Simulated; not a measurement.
# Nb3F6Bi, a composed functional: a self-consistent calculation at fixed positions

Program: an electronic-structure code (development build), plane waves with its own PAW datasets. The cell is a known structure type with other elements put in, at an estimated volume. It was generated, and needn't be a real material.

## Input

Lengths are in Å, energies in eV and positions fractional. Keys for the starting density, mixing and convergence are left out.

```yaml
crystal:
  lattice:
    - [0.0, 5.697188, 0.0]
    - [5.697188, 0.0, 0.0]
    - [2.848594, 2.848594, -4.113666]
  atoms:
    - { symbol: Nb, position: [0.5, 0.5, 0.0] }
    - { symbol: F, position: [0.21, 0.21, 0.58] }
    - { symbol: F, position: [0.79, 0.79, 0.42] }
    - { symbol: Nb, position: [0.75, 0.25, 0.5] }
    - { symbol: Nb, position: [0.25, 0.75, 0.5] }
    - { symbol: F, position: [0.0, 0.29, 0.0] }
    - { symbol: F, position: [0.29, 0.0, 0.0] }
    - { symbol: F, position: [0.0, 0.71, 0.0] }
    - { symbol: F, position: [0.71, 0.0, 0.0] }
    - { symbol: Bi, position: [0.0, 0.0, 0.0] }
kpoints:
  mp_grid: { grid: [4, 4, 5], shift: [0.0, 0.0, 0.5] }
magnetization:
  spin_polarized: false
scf:
  occupations: { method: gaussian, width: 0.1788 }
  lower_state_search: "off"
hamiltonian:
  pseudopotentials: { kind: paw }
  xc: { exchange: r2scan, correlation: pbesol }
basis:
  ecutwfc: 500
```

## Result

- Free energy: -30974.4120 eV per cell, -3097.4412 eV per atom (its zero depends on the PAW datasets)
- Energy extrapolated to zero smearing: -30974.3483 eV per cell
- Valence electrons: 96
- k-points at the start of the run: 27
- Spin: not polarised

Electrons near each atom are the smooth valence density's integral over a sphere (radii in Å: Nb 1.40, F 0.96, Bi 1.40). The spheres may overlap, only waves up to 11 Å⁻¹ are summed, and the values aren't ionic charges.

| Atom | Electrons |
|---|---|
| Nb 1 | 11.03 |
| F 2 | 7.03 |
| F 3 | 7.03 |
| Nb 4 | 11.06 |
| Nb 5 | 11.06 |
| F 6 | 7.14 |
| F 7 | 7.14 |
| F 8 | 7.14 |
| F 9 | 7.14 |
| Bi 10 | 18.22 |

Long-wave Fourier components of the smooth valence density, as its integral over the cell times exp(-iG·r), in electrons:

| h k l | d, Å | Re | Im |
|---|---|---|---|
| 0 1 0 | 4.684 | 13.7 | 0.00 |
| 0 1 1 | 4.684 | 13.7 | 0.00 |
| 1 0 0 | 4.684 | 13.7 | 0.00 |
| 1 0 1 | 4.684 | 13.7 | 0.00 |
| 0 0 1 | 4.114 | 14.5 | 0.00 |
| 1 1 1 | 4.029 | 7.42 | 0.00 |
| 1 -1 0 | 4.029 | 7.42 | 0.00 |
| 1 1 0 | 2.878 | 12.5 | 0.00 |
| 1 1 2 | 2.878 | 12.5 | 0.00 |
| 1 -1 1 | 2.878 | 12.5 | 0.00 |
| 1 -1 -1 | 2.878 | 12.5 | 0.00 |
| 0 2 1 | 2.849 | 37.9 | 0.00 |
| 2 0 1 | 2.849 | 37.9 | 0.00 |
| 0 1 2 | 2.471 | 1.72 | 0.00 |

This state isn't known to be the ground state.
